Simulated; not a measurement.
# Bi4Pd4Sn4Au, r2SCAN: a self-consistent calculation at fixed positions

Program: an electronic-structure code (development build), plane waves with its own PAW datasets. The cell is a crystal's, with a point defect. It was generated, and needn't be a real material.

## Input

Lengths are in Å, energies in eV and positions fractional. Keys for the starting density, mixing and convergence are left out.

```yaml
crystal:
  lattice:
    - [7.881117, 0.018371, 0.016973]
    - [0.011502, 4.891554, 0.071619]
    - [0.018117, 0.122104, 8.568791]
  atoms:
    - { symbol: Bi, position: [0.004489, 0.244892, 0.700447] }
    - { symbol: Bi, position: [0.505872, 0.749404, 0.200796] }
    - { symbol: Bi, position: [0.503259, 0.252206, 0.807657] }
    - { symbol: Bi, position: [0.001653, 0.769379, 0.298007] }
    - { symbol: Pd, position: [0.195282, 0.254079, 0.090345] }
    - { symbol: Pd, position: [0.305524, 0.759553, 0.59531] }
    - { symbol: Pd, position: [0.70139, 0.249057, 0.415378] }
    - { symbol: Pd, position: [0.80055, 0.746431, 0.910445] }
    - { symbol: Sn, position: [0.306325, 0.255433, 0.407422] }
    - { symbol: Sn, position: [0.198656, 0.755057, 0.901107] }
    - { symbol: Sn, position: [0.799442, 0.251798, 0.090574] }
    - { symbol: Sn, position: [0.700027, 0.740013, 0.589659] }
    - { symbol: Au, position: [0.545704, 0.735335, 0.801548] }
kpoints:
  mp_grid: { grid: [3, 4, 2], shift: [0.5, 0.0, 0.0] }
magnetization:
  spin_polarized: false
scf:
  occupations: { method: fermi_dirac }
  lower_state_search: "off"
hamiltonian:
  pseudopotentials: { kind: paw }
  xc: r2scan
basis:
  ecutwfc: 500
```

## Result

- Free energy: -114899.3613 eV per cell, -8838.4124 eV per atom (its zero depends on the PAW datasets)
- Energy extrapolated to zero smearing: -114899.2225 eV per cell
- Valence electrons: 207
- k-points at the start of the run: 14
- Spin: not polarised

Electrons near each atom are the smooth valence density's integral over a sphere (radii in Å: Bi 1.40, Pd 1.40, Sn 1.40, Au 1.40). The spheres may overlap, only waves up to 11 Å⁻¹ are summed, and the values aren't ionic charges.

| Atom | Electrons |
|---|---|
| Bi 1 | 12.66 |
| Bi 2 | 12.65 |
| Bi 3 | 13.04 |
| Bi 4 | 12.64 |
| Pd 5 | 17.10 |
| Pd 6 | 17.25 |
| Pd 7 | 17.12 |
| Pd 8 | 17.54 |
| Sn 9 | 12.10 |
| Sn 10 | 12.17 |
| Sn 11 | 12.12 |
| Sn 12 | 12.61 |
| Au 13 | 18.91 |

Long-wave Fourier components of the smooth valence density, as its integral over the cell times exp(-iG·r), in electrons:

| h k l | d, Å | Re | Im |
|---|---|---|---|
| 0 0 1 | 8.566 | 6.09 | 17.8 |
| 1 0 0 | 7.881 | -17.1 | 5.80 |
| 1 0 1 | 5.812 | 5.86 | -13.8 |
| 1 0 -1 | 5.788 | 12.9 | 16.5 |
| 0 1 0 | 4.890 | -0.46 | 15.4 |
| 0 1 1 | 4.301 | -29.0 | 2.72 |
| 0 0 2 | 4.283 | -4.81 | 9.25 |
| 0 1 -1 | 4.195 | 26.2 | 6.09 |
| 1 1 0 | 4.164 | -1.42 | -16.2 |
| 1 -1 0 | 4.147 | 7.22 | 12.6 |
| 2 0 0 | 3.941 | -23.6 | -8.82 |
| 1 1 1 | 3.785 | 0.08 | -5.52 |
| 1 0 2 | 3.770 | -5.79 | -8.84 |
| 1 -1 -1 | 3.765 | 25.0 | 1.37 |

This state isn't known to be the ground state.
